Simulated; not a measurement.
# O8I2Pr2Bi4, PBE: a self-consistent calculation at fixed positions

Program: an electronic-structure code (development build), plane waves with its own PAW datasets. The cell is a slab in vacuum. It was generated, and needn't be a real material.

## Input

Lengths are in Å, energies in eV and positions fractional. Keys for the starting density, mixing and convergence are left out.

```yaml
crystal:
  lattice:
    - [4.060122, 0.0, 0.0]
    - [0.12321, 9.912244, 0.0]
    - [0.0, 0.0, 18.393482]
  atoms:
    - { symbol: O, position: [0.008825, 0.844226, 0.17063] }
    - { symbol: O, position: [0.991099, 0.837572, 0.394738] }
    - { symbol: O, position: [0.510074, 0.843982, 0.058484] }
    - { symbol: O, position: [0.504214, 0.840714, 0.282097] }
    - { symbol: O, position: [0.003062, 0.145683, 0.167631] }
    - { symbol: O, position: [0.0098, 0.132586, 0.396159] }
    - { symbol: O, position: [0.484965, 0.150994, 0.051406] }
    - { symbol: O, position: [0.493484, 0.138903, 0.286063] }
    - { symbol: I, position: [0.00634, 0.493793, 0.058866] }
    - { symbol: I, position: [0.985356, 0.483348, 0.283143] }
    - { symbol: Pr, position: [0.006313, 0.997158, 0.054951] }
    - { symbol: Pr, position: [0.993458, 0.995631, 0.281457] }
    - { symbol: Bi, position: [0.492067, 0.725929, 0.16503] }
    - { symbol: Bi, position: [0.52137, 0.723765, 0.390674] }
    - { symbol: Bi, position: [0.509355, 0.258422, 0.170186] }
    - { symbol: Bi, position: [0.505405, 0.248332, 0.393814] }
kpoints:
  mp_grid: { grid: [5, 2, 1], shift: [0.5, 0.0, 0.0] }
magnetization:
  spin_polarized: false
scf:
  occupations: { method: fermi_dirac }
  lower_state_search: "off"
hamiltonian:
  pseudopotentials: { kind: paw }
  xc: pbe
basis:
  ecutwfc: 420
```

## Result

- Free energy: -83024.3065 eV per cell, -5189.0192 eV per atom (its zero depends on the PAW datasets)
- Energy extrapolated to zero smearing: -83023.7814 eV per cell
- Valence electrons: 168
- k-points at the start of the run: 6
- Spin: not polarised

Electrons near each atom are the smooth valence density's integral over a sphere (radii in Å: O 0.95, I 1.40, Pr 1.40, Bi 1.40). The spheres may overlap, only waves up to 11 Å⁻¹ are summed, and the values aren't ionic charges.

| Atom | Electrons |
|---|---|
| O 1 | 5.59 |
| O 2 | 5.52 |
| O 3 | 5.53 |
| O 4 | 5.57 |
| O 5 | 5.60 |
| O 6 | 5.52 |
| O 7 | 5.49 |
| O 8 | 5.61 |
| I 9 | 15.04 |
| I 10 | 15.07 |
| Pr 11 | 10.23 |
| Pr 12 | 10.27 |
| Bi 13 | 12.56 |
| Bi 14 | 12.59 |
| Bi 15 | 12.53 |
| Bi 16 | 12.60 |

Long-wave Fourier components of the smooth valence density, as the integral over the cell of the density times exp(-iG·r), in electrons:

| h k l | d, Å | Re | Im |
|---|---|---|---|
| 0 0 1 | 18.393 | 18.4 | -116 |
| 0 1 0 | 9.912 | 14.0 | -0.65 |
| 0 0 2 | 9.197 | -17.4 | -5.27 |
| 0 1 1 | 8.726 | -0.84 | -9.49 |
| 0 1 -1 | 8.726 | -0.22 | 9.61 |
| 0 1 2 | 6.742 | -0.51 | 1.54 |
| 0 1 -2 | 6.742 | -1.51 | -1.06 |
| 0 0 3 | 6.131 | 18.3 | -34.2 |
| 0 1 3 | 5.214 | 1.55 | -4.25 |
| 0 1 -3 | 5.214 | -1.28 | 3.02 |
| 0 2 0 | 4.956 | -12.4 | -2.61 |
| 0 2 1 | 4.785 | 19.0 | 14.7 |
| 0 2 -1 | 4.785 | 21.2 | -9.29 |
| 0 0 4 | 4.598 | -17.4 | -13.6 |

This state isn't known to be the ground state. Spin polarisation was switched off, and a magnetic state may lie much lower.
